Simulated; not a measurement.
# Pd4Y2, PBE: a self-consistent calculation at fixed positions

Program: an electronic-structure code (development build), plane waves with its own PAW datasets. The cell is a known structure type with other elements put in, then strained and with its atoms displaced. It was generated, and needn't be a real material.

## Input

Lengths are in Å, energies in eV and positions fractional. Keys for the starting density, mixing and convergence are left out.

```yaml
crystal:
  lattice:
    - [0.00318, 3.737732, 3.598383]
    - [3.762612, 0.054461, 3.547103]
    - [3.865759, 3.789598, -0.048685]
  atoms:
    - { symbol: Pd, position: [0.635941, 0.601538, 0.64401] }
    - { symbol: Pd, position: [0.115346, 0.604353, 0.634823] }
    - { symbol: Pd, position: [0.622064, 0.605127, 0.166462] }
    - { symbol: Pd, position: [0.635351, 0.14489, 0.588376] }
    - { symbol: "Y", position: [0.982552, 0.980522, 0.992982] }
    - { symbol: "Y", position: [0.194552, 0.234912, 0.277099] }
kpoints:
  mp_grid: { grid: [4, 4, 4], shift: [0.5, 0.5, 0.5] }
magnetization:
  spin_polarized: false
scf:
  occupations: { method: fermi_dirac }
  lower_state_search: "off"
hamiltonian:
  pseudopotentials: { kind: paw }
  xc: pbe
basis:
  ecutwfc: 420
```

## Result

- Free energy: -35591.7704 eV per cell, -5931.9617 eV per atom (its zero depends on the PAW datasets)
- Energy extrapolated to zero smearing: -35591.7255 eV per cell
- Valence electrons: 94
- k-points at the start of the run: 32
- Spin: not polarised

Electrons near each atom are the smooth valence density's integral over a sphere (radii in Å: Pd 1.40, Y 1.40). The spheres may overlap, only waves up to 11 Å⁻¹ are summed, and the values aren't ionic charges.

| Atom | Electrons |
|---|---|
| Pd 1 | 17.62 |
| Pd 2 | 17.63 |
| Pd 3 | 17.72 |
| Pd 4 | 17.77 |
| Y 5 | 9.00 |
| Y 6 | 9.07 |

Long-wave Fourier components of the smooth valence density, as its integral over the cell times exp(-iG·r), in electrons:

| h k l | d, Å | Re | Im |
|---|---|---|---|
| 0 0 1 | 4.363 | -17.5 | 10.5 |
| 1 1 1 | 4.287 | -14.3 | -12.1 |
| 1 0 0 | 4.287 | -8.78 | 16.1 |
| 0 1 0 | 4.207 | -17.5 | 8.45 |
| 0 1 1 | 3.810 | 1.63 | 1.44 |
| 1 0 1 | 3.735 | 2.94 | -0.13 |
| 1 1 0 | 3.596 | 3.35 | -1.57 |
| 1 1 2 | 2.706 | 9.39 | 11.1 |
| 1 0 -1 | 2.651 | 8.31 | -4.12 |
| 1 -1 0 | 2.631 | 8.41 | -2.14 |
| 2 1 1 | 2.592 | 7.70 | 2.09 |
| 0 1 -1 | 2.589 | 9.26 | 5.83 |
| 1 2 1 | 2.581 | 7.70 | 5.66 |
| 0 1 2 | 2.317 | 22.2 | 11.9 |

This state isn't known to be the ground state.
